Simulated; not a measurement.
# HoPt3, PBE +U: a self-consistent calculation at fixed positions

Program: an electronic-structure code (development build), plane waves with its own PAW datasets. The cell is strained, with displaced atoms. It was generated, and needn't be a real material.

## Input

Lengths are in Å, energies in eV and positions fractional. Keys for the starting density, mixing and convergence are left out.

```yaml
crystal:
  lattice:
    - [3.901541, -0.036335, 0.015108]
    - [-0.036335, 3.980279, 0.024967]
    - [0.015108, 0.024967, 3.900632]
  atoms:
    - { symbol: Ho, position: [0.025324, 0.010444, 0.995408] }
    - { symbol: Pt, position: [0.99519, 0.505232, 0.497369] }
    - { symbol: Pt, position: [0.518577, 0.979665, 0.481183] }
    - { symbol: Pt, position: [0.493787, 0.497397, 0.996055] }
kpoints:
  mp_grid: { grid: [5, 5, 5], shift: [0.0, 0.5, 0.5] }
magnetization:
  spin_polarized: false
scf:
  occupations: { method: fermi_dirac }
hamiltonian:
  pseudopotentials: { kind: paw }
  xc: pbe
  hubbard:
    projectors: all-electron-ortho-atomic
    sites: [{ species: Ho, l: f, u_eff: 3.87 }]
basis:
  ecutwfc: 420
```

## Result

- Free energy: -48886.1284 eV per cell, -12221.5321 eV per atom (its zero depends on the PAW datasets)
- Energy extrapolated to zero smearing: -48886.0571 eV per cell
- Valence electrons: 75
- k-points at the start of the run: 63
- Spin: not polarised

Electrons near each atom are the smooth valence density's integral over a sphere (radii in Å: Ho 1.40, Pt 1.40). The spheres may overlap, only waves up to 11 Å⁻¹ are summed, and the values aren't ionic charges.

| Atom | Electrons |
|---|---|
| Ho 1 | 19.49 |
| Pt 2 | 17.27 |
| Pt 3 | 17.28 |
| Pt 4 | 17.28 |

Eigenvalues of the Hubbard occupation matrices (for one spin):

- Ho 1 4f: 0.04 0.14 1.00 1.00 1.00 1.00 1.00

Long-wave Fourier components of the smooth valence density, as its integral over the cell times exp(-iG·r), in electrons:

| h k l | d, Å | Re | Im |
|---|---|---|---|
| 0 1 0 | 3.979 | 2.50 | 0.87 |
| 1 0 0 | 3.901 | 2.51 | -1.10 |
| 0 0 1 | 3.900 | 2.72 | -1.00 |
| 1 -1 0 | 2.812 | 2.99 | 0.85 |
| 0 1 1 | 2.804 | 3.04 | -3.54 |
| 1 0 1 | 2.769 | 2.64 | -2.76 |
| 0 1 -1 | 2.768 | 2.67 | -1.70 |
| 1 1 0 | 2.760 | 2.39 | -2.36 |
| 1 0 -1 | 2.747 | 2.23 | -4.97 |
| 1 -1 -1 | 2.284 | 33.7 | -3.75 |
| 1 -1 1 | 2.277 | 34.1 | -0.68 |
| 1 1 1 | 2.269 | 33.7 | -0.33 |
| 1 1 -1 | 2.238 | 33.0 | -3.36 |
| 0 2 0 | 1.990 | 27.8 | 0.20 |

This state isn't known to be the ground state.
